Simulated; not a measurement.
# IrAl3, r2SCAN: a self-consistent calculation at fixed positions

Program: an electronic-structure code (development build), plane waves with its own PAW datasets. The cell is a known structure type with other elements put in, at an estimated volume. It was generated, and needn't be a real material.

## Input

Lengths are in Å, energies in eV and positions fractional. Keys for the starting density, mixing and convergence are left out.

```yaml
crystal:
  lattice:
    - [3.786129, 0.0, 0.0]
    - [0.0, 3.786129, 0.0]
    - [0.0, 0.0, 3.786129]
  atoms:
    - { symbol: Ir, position: [0.0, 0.0, 0.0] }
    - { symbol: Al, position: [0.0, 0.5, 0.5] }
    - { symbol: Al, position: [0.5, 0.0, 0.5] }
    - { symbol: Al, position: [0.5, 0.5, 0.0] }
kpoints:
  mp_grid: { grid: [5, 5, 5], shift: [0.5, 0.5, 0.5] }
magnetization:
  spin_polarized: false
scf:
  occupations: { method: fermi_dirac, width: 0.0889 }
  lower_state_search: "off"
hamiltonian:
  pseudopotentials: { kind: paw }
  xc: r2scan
basis:
  ecutwfc: 500
```

## Result

- Free energy: -13572.0196 eV per cell, -3393.0049 eV per atom (its zero depends on the PAW datasets)
- Energy extrapolated to zero smearing: -13572.0010 eV per cell
- Valence electrons: 26
- k-points at the start of the run: 10
- Spin: not polarised

Electrons near each atom are the smooth valence density's integral over a sphere (radii in Å: Ir 1.40, Al 1.40). The spheres may overlap, only waves up to 11 Å⁻¹ are summed, and the values aren't ionic charges.

| Atom | Electrons |
|---|---|
| Ir 1 | 16.33 |
| Al 2 | 2.55 |
| Al 3 | 2.55 |
| Al 4 | 2.55 |

Long-wave Fourier components of the smooth valence density, as its integral over the cell times exp(-iG·r), in electrons:

| h k l | d, Å | Re | Im |
|---|---|---|---|
| 0 0 1 | 3.786 | 11.0 | 0.00 |
| 0 1 0 | 3.786 | 11.0 | 0.00 |
| 1 0 0 | 3.786 | 11.0 | 0.00 |
| 0 1 1 | 2.677 | 8.59 | 0.00 |
| 0 1 -1 | 2.677 | 8.59 | 0.00 |
| 1 0 1 | 2.677 | 8.59 | 0.00 |
| 1 0 -1 | 2.677 | 8.59 | 0.00 |
| 1 1 0 | 2.677 | 8.59 | 0.00 |
| 1 -1 0 | 2.677 | 8.59 | 0.00 |
| 1 1 1 | 2.186 | 6.34 | 0.00 |
| 1 1 -1 | 2.186 | 6.34 | 0.00 |
| 1 -1 1 | 2.186 | 6.34 | 0.00 |
| 1 -1 -1 | 2.186 | 6.34 | 0.00 |
| 0 0 2 | 1.893 | 4.52 | 0.00 |

This state isn't known to be the ground state.
